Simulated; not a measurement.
# Bi2W2O8, revPBE with spin-orbit coupling: a self-consistent calculation at fixed positions

Program: an electronic-structure code (development build), plane waves with its own PAW datasets. The cell is a known structure type with other elements put in, at an estimated volume. It was generated, and needn't be a real material.

## Input

Lengths are in Å, energies in eV and positions fractional. Keys for the starting density, mixing and convergence are left out.

```yaml
crystal:
  lattice:
    - [5.132261, 0.0, 0.0]
    - [0.0, 6.255685, 0.0]
    - [-0.05948, 0.0, 5.387769]
  atoms:
    - { symbol: Bi, position: [0.5, 0.68733, 0.25] }
    - { symbol: Bi, position: [0.5, 0.31267, 0.75] }
    - { symbol: W, position: [0.0, 0.18063, 0.25] }
    - { symbol: W, position: [0.0, 0.81937, 0.75] }
    - { symbol: O, position: [0.24389, 0.35643, 0.38851] }
    - { symbol: O, position: [0.75611, 0.35643, 0.11149] }
    - { symbol: O, position: [0.75611, 0.64357, 0.61149] }
    - { symbol: O, position: [0.24389, 0.64357, 0.88851] }
    - { symbol: O, position: [0.1995, 0.89387, 0.47628] }
    - { symbol: O, position: [0.8005, 0.89387, 0.02372] }
    - { symbol: O, position: [0.8005, 0.10613, 0.52372] }
    - { symbol: O, position: [0.1995, 0.10613, 0.97628] }
kpoints:
  mp_grid: { grid: [4, 3, 4], shift: [0.5, 0.0, 0.0] }
magnetization:
  noncollinear: true
  spin_orbit: true
scf:
  occupations: { method: cold, width: 0.1492 }
hamiltonian:
  pseudopotentials: { kind: paw_fr }
  xc: revpbe
basis:
  ecutwfc: 420
```

## Result

- Free energy: -50284.4614 eV per cell, -4190.3718 eV per atom (its zero depends on the PAW datasets)
- Energy extrapolated to zero smearing: -50284.4637 eV per cell
- Valence electrons: 106
- k-points at the start of the run: 16
- Spin: spinor wavefunctions, with every site's spin moment under 0.01 μB

Electrons near each atom are the smooth valence density's integral over a sphere (radii in Å: Bi 1.40, W 1.40, O 0.95). The spheres may overlap, only waves up to 11 Å⁻¹ are summed, and the values aren't ionic charges.

| Atom | Electrons |
|---|---|
| Bi 1 | 12.68 |
| Bi 2 | 12.68 |
| W 3 | 13.53 |
| W 4 | 13.53 |
| O 5 | 5.75 |
| O 6 | 5.75 |
| O 7 | 5.75 |
| O 8 | 5.75 |
| O 9 | 5.75 |
| O 10 | 5.75 |
| O 11 | 5.75 |
| O 12 | 5.75 |

Long-wave Fourier components of the smooth valence density, as its integral over the cell times exp(-iG·r), in electrons:

| h k l | d, Å | Re | Im |
|---|---|---|---|
| 0 1 0 | 6.256 | 3.97 | 0.00 |
| 1 0 0 | 5.132 | 5.98 | 0.00 |
| 0 1 1 | 4.082 | -6.79 | 0.00 |
| 0 1 -1 | 4.082 | 6.79 | 0.00 |
| 1 1 0 | 3.968 | 19.8 | 0.00 |
| 1 -1 0 | 3.968 | 19.8 | 0.00 |
| 1 1 -1 | 3.208 | 29.5 | 0.00 |
| 1 -1 -1 | 3.208 | -29.5 | 0.00 |
| 1 1 1 | 3.182 | -28.7 | 0.00 |
| 1 -1 1 | 3.182 | 28.7 | 0.00 |
| 0 2 0 | 3.128 | -21.2 | 0.00 |
| 0 2 1 | 2.705 | -6.83 | 0.00 |
| 0 2 -1 | 2.705 | 6.83 | 0.00 |
| 0 0 2 | 2.694 | -7.84 | 0.00 |

This state isn't known to be the ground state.
